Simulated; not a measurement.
# Pr2Si2Ru2, PBE +U: a self-consistent calculation at fixed positions

Program: an electronic-structure code (development build), plane waves with its own PAW datasets. The cell is a known structure type with other elements put in, at an estimated volume. It was generated, and needn't be a real material.

## Input

Lengths are in Å, energies in eV and positions fractional. Keys for the starting density, mixing and convergence are left out.

```yaml
crystal:
  lattice:
    - [4.22231917, 0.0, 0.0]
    - [0.0, 4.22231917, 0.0]
    - [0.0, 0.0, 6.8480642]
  atoms:
    - { symbol: Pr, position: [0.25, 0.25, 0.679] }
    - { symbol: Pr, position: [0.75, 0.75, 0.321] }
    - { symbol: Si, position: [0.25, 0.25, 0.175] }
    - { symbol: Si, position: [0.75, 0.75, 0.825] }
    - { symbol: Ru, position: [0.75, 0.25, 0.0] }
    - { symbol: Ru, position: [0.25, 0.75, 0.0] }
kpoints:
  mp_grid: { grid: [4, 4, 3], shift: [0.5, 0.5, 0.5] }
magnetization:
  spin_polarized: true
scf:
  occupations: { method: fermi_dirac }
hamiltonian:
  pseudopotentials: { kind: paw }
  xc: pbe
  hubbard:
    projectors: all-electron-ortho-atomic
    sites: [{ species: Ru, l: d, u_eff: 2.55 }]
basis:
  ecutwfc: 420
```

## Result

- Free energy: -26898.1589 eV per cell, -4483.0265 eV per atom (its zero depends on the PAW datasets)
- Energy extrapolated to zero smearing: -26897.9639 eV per cell
- Valence electrons: 66
- k-points at the start of the run: 6
- Spin: collinear
- Total spin moment of the cell: about 4.8 μB

Electrons near each atom are the smooth valence density's integral over a sphere (radii in Å: Pr 1.40, Si 1.40, Ru 1.40). The spheres may overlap, only waves up to 11 Å⁻¹ are summed, and the values aren't ionic charges. The spin moments are the program's own, from other spheres that don't overlap.

| Atom | Electrons | Spin moment, μB |
|---|---|---|
| Pr 1 | 10.48 | 2.15 |
| Pr 2 | 10.48 | 2.15 |
| Si 3 | 3.76 | -0.01 |
| Si 4 | 3.76 | -0.01 |
| Ru 5 | 15.50 | -0.07 |
| Ru 6 | 15.50 | -0.07 |

Long-wave Fourier components of the smooth valence density, as its integral over the cell times exp(-iG·r), in electrons:

| h k l | d, Å | Re | Im |
|---|---|---|---|
| 0 0 1 | 6.848 | 22.6 | 0.00 |
| 0 1 1 | 3.594 | 9.71 | 0.00 |
| 0 1 -1 | 3.594 | -9.71 | 0.00 |
| 1 0 1 | 3.594 | 9.71 | 0.00 |
| 1 0 -1 | 3.594 | -9.71 | 0.00 |
| 0 0 2 | 3.424 | 11.3 | 0.00 |
| 1 1 0 | 2.986 | 6.04 | 0.00 |
| 1 -1 0 | 2.986 | -6.04 | 0.00 |
| 1 1 1 | 2.737 | 21.3 | 0.00 |
| 1 1 -1 | 2.737 | 21.3 | 0.00 |
| 1 -1 1 | 2.737 | -21.3 | 0.00 |
| 1 -1 -1 | 2.737 | -21.3 | 0.00 |
| 0 1 2 | 2.659 | -8.30 | 0.00 |
| 0 1 -2 | 2.659 | 8.30 | 0.00 |

This state isn't known to be the ground state. An open f shell has many self-consistent states, and a run often ends in a higher one.
